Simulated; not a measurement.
# CoSe4SnY2, a composed functional: a self-consistent calculation at fixed positions

Program: an electronic-structure code (development build), plane waves with its own PAW datasets. The cell is a known structure type with other elements put in, at an estimated volume. It was generated, and needn't be a real material.

## Input

Lengths are in Å, energies in eV and positions fractional. Keys for the starting density, mixing and convergence are left out.

```yaml
crystal:
  lattice:
    - [0.0, 6.072063, 0.0]
    - [6.072063, 0.0, 0.0]
    - [3.036031, 3.036031, -6.061028]
  atoms:
    - { symbol: Co, position: [0.0, 0.0, 0.0] }
    - { symbol: Se, position: [0.3702, 0.3702, 0.7384] }
    - { symbol: Se, position: [0.6298, 0.1086, 0.2616] }
    - { symbol: Se, position: [0.8914, 0.8914, 0.7384] }
    - { symbol: Se, position: [0.1086, 0.6298, 0.2616] }
    - { symbol: Sn, position: [0.5, 0.5, 0.0] }
    - { symbol: "Y", position: [0.75, 0.25, 0.5] }
    - { symbol: "Y", position: [0.25, 0.75, 0.5] }
kpoints:
  mp_grid: { grid: [4, 4, 3], shift: [0.0, 0.0, 0.5] }
magnetization:
  spin_polarized: false
scf:
  occupations: { method: fermi_dirac, width: 0.0191 }
  lower_state_search: "off"
hamiltonian:
  pseudopotentials: { kind: paw }
  xc: { exchange: r2scan, correlation: pbesol }
basis:
  ecutwfc: 500
```

## Result

- Free energy: -40858.4135 eV per cell, -5107.3017 eV per atom (its zero depends on the PAW datasets)
- Energy extrapolated to zero smearing: -40858.4065 eV per cell
- Valence electrons: 117
- k-points at the start of the run: 17
- Spin: not polarised

Electrons near each atom are the smooth valence density's integral over a sphere (radii in Å: Co 1.39, Se 1.40, Sn 1.40, Y 1.40). The spheres may overlap, only waves up to 11 Å⁻¹ are summed, and the values aren't ionic charges.

| Atom | Electrons |
|---|---|
| Co 1 | 16.18 |
| Se 2 | 15.29 |
| Se 3 | 15.29 |
| Se 4 | 15.29 |
| Se 5 | 15.29 |
| Sn 6 | 12.13 |
| Y 7 | 9.08 |
| Y 8 | 9.08 |

Long-wave Fourier components of the smooth valence density, as its integral over the cell times exp(-iG·r), in electrons:

| h k l | d, Å | Re | Im |
|---|---|---|---|
| 0 0 1 | 6.061 | 5.80 | 0.00 |
| 0 1 0 | 5.429 | 6.53 | 0.00 |
| 1 0 0 | 5.429 | 6.53 | 0.00 |
| 0 1 1 | 5.429 | 6.53 | 0.00 |
| 1 0 1 | 5.429 | 6.53 | 0.00 |
| 1 1 1 | 4.294 | 10.6 | 0.00 |
| 1 -1 0 | 4.294 | 10.6 | 0.00 |
| 1 1 0 | 3.504 | 34.9 | 47.8 |
| 1 1 2 | 3.504 | 34.9 | -47.8 |
| 1 -1 1 | 3.504 | 34.9 | 47.8 |
| 1 -1 -1 | 3.504 | 34.9 | -47.8 |
| 0 1 -1 | 3.364 | 2.01 | 0.00 |
| 1 0 -1 | 3.364 | 2.01 | 0.00 |
| 0 1 2 | 3.364 | 2.01 | 0.00 |

This state isn't known to be the ground state.
